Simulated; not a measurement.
# Ti2Mn2, PBE: a self-consistent calculation at fixed positions

Program: an electronic-structure code (development build), plane waves with its own PAW datasets. The cell is a known structure type with other elements put in, then strained and with its atoms displaced. It was generated, and needn't be a real material.

## Input

Lengths are in Å, energies in eV and positions fractional. Keys for the starting density, mixing and convergence are left out.

```yaml
crystal:
  lattice:
    - [4.352563, 0.022257, 0.087672]
    - [0.026918, 5.494997, 0.08955]
    - [0.118523, 0.077976, 4.840623]
  atoms:
    - { symbol: Ti, position: [0.99269, 0.17506, 0.236105] }
    - { symbol: Ti, position: [0.018781, 0.845264, 0.753308] }
    - { symbol: Mn, position: [0.515804, 0.689646, 0.293716] }
    - { symbol: Mn, position: [0.525913, 0.309345, 0.732302] }
kpoints:
  mp_grid: { grid: [4, 4, 4], shift: [0.5, 0.5, 0.5] }
magnetization:
  spin_polarized: false
scf:
  occupations: { method: fermi_dirac }
  lower_state_search: "off"
hamiltonian:
  pseudopotentials: { kind: paw }
  xc: pbe
basis:
  ecutwfc: 420
```

## Result

- Free energy: -12787.3717 eV per cell, -3196.8429 eV per atom (its zero depends on the PAW datasets)
- Energy extrapolated to zero smearing: -12787.1180 eV per cell
- Valence electrons: 54
- k-points at the start of the run: 32
- Spin: not polarised

Electrons near each atom are the smooth valence density's integral over a sphere (radii in Å: Ti 1.40, Mn 1.40). The spheres may overlap, only waves up to 11 Å⁻¹ are summed, and the values aren't ionic charges.

| Atom | Electrons |
|---|---|
| Ti 1 | 10.32 |
| Ti 2 | 10.33 |
| Mn 3 | 13.77 |
| Mn 4 | 13.78 |

Long-wave Fourier components of the smooth valence density, as its integral over the cell times exp(-iG·r), in electrons:

| h k l | d, Å | Re | Im |
|---|---|---|---|
| 0 1 0 | 5.493 | 0.51 | -0.69 |
| 0 0 1 | 4.835 | -3.91 | 0.45 |
| 1 0 0 | 4.349 | -6.40 | 2.61 |
| 0 1 1 | 3.688 | 8.97 | -1.38 |
| 0 1 -1 | 3.573 | -4.82 | -3.05 |
| 1 1 0 | 3.425 | 18.0 | -2.05 |
| 1 -1 0 | 3.395 | 14.3 | -0.81 |
| 1 0 1 | 3.307 | 5.54 | -0.75 |
| 1 0 -1 | 3.164 | 4.35 | -0.21 |
| 1 1 1 | 2.870 | -29.9 | 4.79 |
| 1 -1 1 | 2.798 | 28.9 | -2.87 |
| 1 -1 -1 | 2.759 | -30.9 | 1.08 |
| 0 2 0 | 2.746 | -20.5 | 0.70 |
| 1 1 -1 | 2.725 | 26.9 | -2.22 |

This state isn't known to be the ground state.
